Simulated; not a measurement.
# La2Fe2As2O2, r2SCAN: a self-consistent calculation at fixed positions

Program: an electronic-structure code (development build), plane waves with its own PAW datasets. The cell is strained, with displaced atoms. It was generated, and needn't be a real material.

## Input

Lengths are in Å, energies in eV and positions fractional. Keys for the starting density, mixing and convergence are left out.

```yaml
crystal:
  lattice:
    - [4.025916, -0.011287, -0.011052]
    - [-0.011287, 4.043731, 0.024119]
    - [-0.02394, 0.052245, 8.755725]
  atoms:
    - { symbol: La, position: [0.262095, 0.240982, 0.134949] }
    - { symbol: La, position: [0.753636, 0.763795, 0.854383] }
    - { symbol: Fe, position: [0.741125, 0.246617, 0.50127] }
    - { symbol: Fe, position: [0.247928, 0.75246, 0.503662] }
    - { symbol: As, position: [0.25943, 0.244218, 0.649061] }
    - { symbol: As, position: [0.742739, 0.737714, 0.34939] }
    - { symbol: O, position: [0.768524, 0.251478, 0.998429] }
    - { symbol: O, position: [0.260074, 0.751717, 0.996061] }
kpoints:
  mp_grid: { grid: [5, 5, 2], shift: [0.5, 0.5, 0.0] }
magnetization:
  spin_polarized: true
scf:
  occupations: { method: fermi_dirac }
hamiltonian:
  pseudopotentials: { kind: paw }
  xc: r2scan
basis:
  ecutwfc: 500
```

## Result

- Free energy: -32377.8373 eV per cell, -4047.2297 eV per atom (its zero depends on the PAW datasets)
- Energy extrapolated to zero smearing: -32377.7717 eV per cell
- Valence electrons: 96
- k-points at the start of the run: 26
- Spin: collinear
- Total spin moment of the cell: about 0.0 μB

Electrons near each atom are the smooth valence density's integral over a sphere (radii in Å: La 1.40, Fe 1.40, As 1.40, O 0.95). The spheres may overlap, only waves up to 11 Å⁻¹ are summed, and the values aren't ionic charges. The spin moments are the program's own, from other spheres that don't overlap.

| Atom | Electrons | Spin moment, μB |
|---|---|---|
| La 1 | 8.29 | 0.00 |
| La 2 | 8.28 | 0.00 |
| Fe 3 | 15.70 | 2.64 |
| Fe 4 | 15.69 | -2.66 |
| As 5 | 14.46 | 0.00 |
| As 6 | 14.39 | 0.00 |
| O 7 | 5.76 | -0.01 |
| O 8 | 5.76 | 0.01 |

Long-wave Fourier components of the smooth valence density, as its integral over the cell times exp(-iG·r), in electrons:

| h k l | d, Å | Re | Im |
|---|---|---|---|
| 0 0 1 | 8.755 | -23.4 | 1.00 |
| 0 0 2 | 4.378 | 27.6 | -0.71 |
| 0 1 0 | 4.043 | 0.88 | -0.04 |
| 1 0 0 | 4.026 | -1.86 | -0.03 |
| 0 1 1 | 3.688 | 10.1 | 1.02 |
| 1 0 -1 | 3.665 | -9.03 | -0.47 |
| 0 1 -1 | 3.654 | -9.53 | -1.37 |
| 1 0 1 | 3.650 | 11.7 | 0.09 |
| 0 1 2 | 2.988 | -26.3 | -1.71 |
| 1 0 -2 | 2.971 | 27.1 | -1.26 |
| 1 0 2 | 2.955 | -26.8 | -0.21 |
| 0 1 -2 | 2.953 | 26.9 | 0.28 |
| 0 0 3 | 2.918 | -1.27 | 1.11 |
| 1 -1 0 | 2.861 | -4.13 | -1.51 |

This state isn't known to be the ground state.
